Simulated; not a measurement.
# Y4In2Ge4, r2SCAN: a self-consistent calculation at fixed positions

Program: an electronic-structure code (development build), plane waves with its own PAW datasets. The cell is a known structure type with other elements put in, at an estimated volume. It was generated, and needn't be a real material.

## Input

Lengths are in Å, energies in eV and positions fractional. Keys for the starting density, mixing and convergence are left out.

```yaml
crystal:
  lattice:
    - [7.333983, 0.0, 0.0]
    - [0.0, 7.333983, 0.0]
    - [0.0, 0.0, 4.383579]
  atoms:
    - { symbol: "Y", position: [0.17477, 0.67477, 0.5] }
    - { symbol: "Y", position: [0.32523, 0.17477, 0.5] }
    - { symbol: "Y", position: [0.82523, 0.32523, 0.5] }
    - { symbol: "Y", position: [0.67477, 0.82523, 0.5] }
    - { symbol: In, position: [0.0, 0.0, 0.0] }
    - { symbol: In, position: [0.5, 0.5, 0.0] }
    - { symbol: Ge, position: [0.377, 0.877, 0.0] }
    - { symbol: Ge, position: [0.123, 0.377, 0.0] }
    - { symbol: Ge, position: [0.623, 0.123, 0.0] }
    - { symbol: Ge, position: [0.877, 0.623, 0.0] }
kpoints:
  mp_grid: { grid: [3, 3, 4], shift: [0.5, 0.5, 0.0] }
magnetization:
  spin_polarized: false
scf:
  occupations: { method: fermi_dirac }
  lower_state_search: "off"
hamiltonian:
  pseudopotentials: { kind: paw }
  xc: r2scan
basis:
  ecutwfc: 500
```

## Result

- Free energy: -43882.1844 eV per cell, -4388.2184 eV per atom (its zero depends on the PAW datasets)
- Energy extrapolated to zero smearing: -43882.1008 eV per cell
- Valence electrons: 126
- k-points at the start of the run: 9
- Spin: not polarised

Electrons near each atom are the smooth valence density's integral over a sphere (radii in Å: Y 1.40, In 1.40, Ge 1.40). The spheres may overlap, only waves up to 11 Å⁻¹ are summed, and the values aren't ionic charges.

| Atom | Electrons |
|---|---|
| Y 1 | 8.81 |
| Y 2 | 8.81 |
| Y 3 | 8.81 |
| Y 4 | 8.81 |
| In 5 | 11.46 |
| In 6 | 11.46 |
| Ge 7 | 13.08 |
| Ge 8 | 13.08 |
| Ge 9 | 13.08 |
| Ge 10 | 13.08 |

Long-wave Fourier components of the smooth valence density, as its integral over the cell times exp(-iG·r), in electrons:

| h k l | d, Å | Re | Im |
|---|---|---|---|
| 1 1 0 | 5.186 | -10.6 | 0.00 |
| 1 -1 0 | 5.186 | -10.6 | 0.00 |
| 0 0 1 | 4.384 | 36.3 | 0.00 |
| 0 2 0 | 3.667 | 3.84 | 0.00 |
| 2 0 0 | 3.667 | 3.84 | 0.00 |
| 1 1 1 | 3.348 | 0.29 | 0.00 |
| 1 1 -1 | 3.348 | 0.29 | 0.00 |
| 1 -1 1 | 3.348 | 0.29 | 0.00 |
| 1 -1 -1 | 3.348 | 0.29 | 0.00 |
| 1 2 0 | 3.280 | 12.1 | 0.00 |
| 1 -2 0 | 3.280 | -12.1 | 0.00 |
| 2 1 0 | 3.280 | -12.1 | 0.00 |
| 2 -1 0 | 3.280 | 12.1 | 0.00 |
| 0 2 1 | 2.813 | 26.3 | 0.00 |

This state isn't known to be the ground state.
